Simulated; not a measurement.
# BaO3Co, a composed functional: a self-consistent calculation at fixed positions

Program: an electronic-structure code (development build), plane waves with its own PAW datasets. The cell is a known structure type with other elements put in, at an estimated volume. It was generated, and needn't be a real material.

## Input

Lengths are in Å, energies in eV and positions fractional. Keys for the starting density, mixing and convergence are left out.

```yaml
crystal:
  lattice:
    - [3.94023391, 0.0, 0.0]
    - [0.0, 3.94023391, 0.0]
    - [0.0, 0.0, 3.94023391]
  atoms:
    - { symbol: Ba, position: [0.0, 0.0, 0.0] }
    - { symbol: O, position: [0.5, 0.5, 0.0] }
    - { symbol: O, position: [0.0, 0.5, 0.5] }
    - { symbol: O, position: [0.5, 0.0, 0.5] }
    - { symbol: Co, position: [0.5, 0.5, 0.5], spin: 3.0 }
kpoints:
  mp_grid: { grid: [3, 3, 3], shift: [0, 0, 0] }
magnetization:
  spin_polarized: true
scf:
  occupations: { method: fermi_dirac }
hamiltonian:
  pseudopotentials: { kind: paw }
  xc: { exchange: pbe, correlation: pbe, exx: { coeff: 0.054 } }
basis:
  ecutwfc: 420
```

## Result

The hybrid ran on the mesh above. Its free energy and density were then corrected to a 5×5×5 mesh, by adding the change that a PBE run showed between the two meshes.

- Free energy: -12778.7854 eV per cell, -2555.7571 eV per atom (its zero depends on the PAW datasets)
- Valence electrons: 45
- Spin: collinear
- Total spin moment of the cell: about 2.9 μB

Electrons near each atom are the smooth valence density's integral over a sphere (radii in Å: Ba 1.40, O 0.95, Co 1.39). The spheres may overlap, only waves up to 11 Å⁻¹ are summed, and the values aren't ionic charges. The spin moments are the program's own, from other spheres that don't overlap.

| Atom | Electrons | Spin moment, μB |
|---|---|---|
| Ba 1 | 7.44 | 0.02 |
| O 2 | 5.62 | 0.17 |
| O 3 | 5.62 | 0.17 |
| O 4 | 5.61 | 0.22 |
| Co 5 | 17.13 | 2.15 |

Long-wave Fourier components of the smooth valence density, as the integral over the cell of the density times exp(-iG·r), in electrons:

| h k l | d, Å | Re | Im |
|---|---|---|---|
| 0 0 1 | 3.940 | -13.7 | 0.00 |
| 0 1 0 | 3.940 | -13.7 | 0.00 |
| 1 0 0 | 3.940 | -13.7 | 0.00 |
| 0 1 1 | 2.786 | 10.6 | 0.00 |
| 0 1 -1 | 2.786 | 10.6 | 0.00 |
| 1 0 1 | 2.786 | 10.5 | 0.00 |
| 1 0 -1 | 2.786 | 10.5 | 0.00 |
| 1 1 0 | 2.786 | 10.6 | 0.00 |
| 1 -1 0 | 2.786 | 10.6 | 0.00 |
| 1 1 1 | 2.275 | 1.80 | 0.00 |
| 1 1 -1 | 2.275 | 1.80 | 0.00 |
| 1 -1 1 | 2.275 | 1.80 | 0.00 |
| 1 -1 -1 | 2.275 | 1.80 | 0.00 |
| 0 0 2 | 1.970 | 18.9 | 0.00 |

This state isn't known to be the ground state. The atoms' spin moments are those before the correction to the finer mesh. A hybrid can settle in a wrong state on a partly filled d or f shell, so these values are doubtful.
